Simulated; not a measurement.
# S4Bi4I4, a composed functional: a self-consistent calculation at fixed positions

Program: an electronic-structure code (development build), plane waves with its own PAW datasets. The cell is a known structure type with other elements put in, then strained and with its atoms displaced. It was generated, and needn't be a real material.

## Input

Lengths are in Å, energies in eV and positions fractional. Keys for the starting density, mixing and convergence are left out.

```yaml
crystal:
  lattice:
    - [8.215752, -0.010708, 0.013421]
    - [-0.00552, 4.211909, 0.002109]
    - [0.017301, 0.005274, 10.597247]
  atoms:
    - { symbol: S, position: [0.842523, 0.252359, 0.948567] }
    - { symbol: S, position: [0.675323, 0.791315, 0.430972] }
    - { symbol: S, position: [0.326258, 0.323309, 0.544188] }
    - { symbol: S, position: [0.177262, 0.743641, 0.022246] }
    - { symbol: Bi, position: [0.15406, 0.260941, 0.883526] }
    - { symbol: Bi, position: [0.363629, 0.762308, 0.358854] }
    - { symbol: Bi, position: [0.5951, 0.251416, 0.615756] }
    - { symbol: Bi, position: [0.885415, 0.794162, 0.125735] }
    - { symbol: I, position: [0.524703, 0.234547, 0.172727] }
    - { symbol: I, position: [0.940724, 0.784106, 0.68301] }
    - { symbol: I, position: [0.025533, 0.263525, 0.282705] }
    - { symbol: I, position: [0.462068, 0.732234, 0.807066] }
kpoints:
  mp_grid: { grid: [3, 4, 2], shift: [0.0, 0.0, 0.0] }
magnetization:
  spin_polarized: false
scf:
  occupations: { method: gaussian, width: 0.0154 }
  lower_state_search: "off"
hamiltonian:
  pseudopotentials: { kind: paw }
  xc: { exchange: { pbe: 0.54, rpbe: 0.46 }, correlation: pbesol }
basis:
  ecutwfc: 420
```

## Result

- Free energy: -83418.5021 eV per cell, -6951.5418 eV per atom (its zero depends on the PAW datasets)
- Energy extrapolated to zero smearing: -83418.5021 eV per cell
- Valence electrons: 152
- k-points at the start of the run: 14
- Spin: not polarised

Electrons near each atom are the smooth valence density's integral over a sphere (radii in Å: S 1.32, Bi 1.40, I 1.40). The spheres may overlap, only waves up to 11 Å⁻¹ are summed, and the values aren't ionic charges.

| Atom | Electrons |
|---|---|
| S 1 | 5.23 |
| S 2 | 5.17 |
| S 3 | 5.37 |
| S 4 | 5.39 |
| Bi 5 | 12.72 |
| Bi 6 | 12.61 |
| Bi 7 | 12.74 |
| Bi 8 | 12.71 |
| I 9 | 15.09 |
| I 10 | 15.08 |
| I 11 | 15.16 |
| I 12 | 15.13 |

Long-wave Fourier components of the smooth valence density, as its integral over the cell times exp(-iG·r), in electrons:

| h k l | d, Å | Re | Im |
|---|---|---|---|
| 0 0 1 | 10.597 | 4.64 | -2.10 |
| 1 0 0 | 8.216 | -2.32 | -3.06 |
| 1 0 1 | 6.503 | 13.4 | -7.05 |
| 1 0 -1 | 6.483 | 13.5 | 0.43 |
| 0 0 2 | 5.299 | -25.6 | -4.96 |
| 1 0 2 | 4.460 | 28.4 | -1.65 |
| 1 0 -2 | 4.446 | -31.1 | 1.08 |
| 0 1 0 | 4.212 | 3.33 | -0.38 |
| 2 0 0 | 4.108 | 36.0 | 8.29 |
| 0 1 1 | 3.915 | -12.9 | -5.97 |
| 0 1 -1 | 3.913 | 14.3 | -0.38 |
| 2 0 1 | 3.834 | 3.19 | -4.29 |
| 2 0 -1 | 3.826 | -3.05 | 1.38 |
| 1 -1 0 | 3.752 | 5.49 | 3.48 |

This state isn't known to be the ground state.
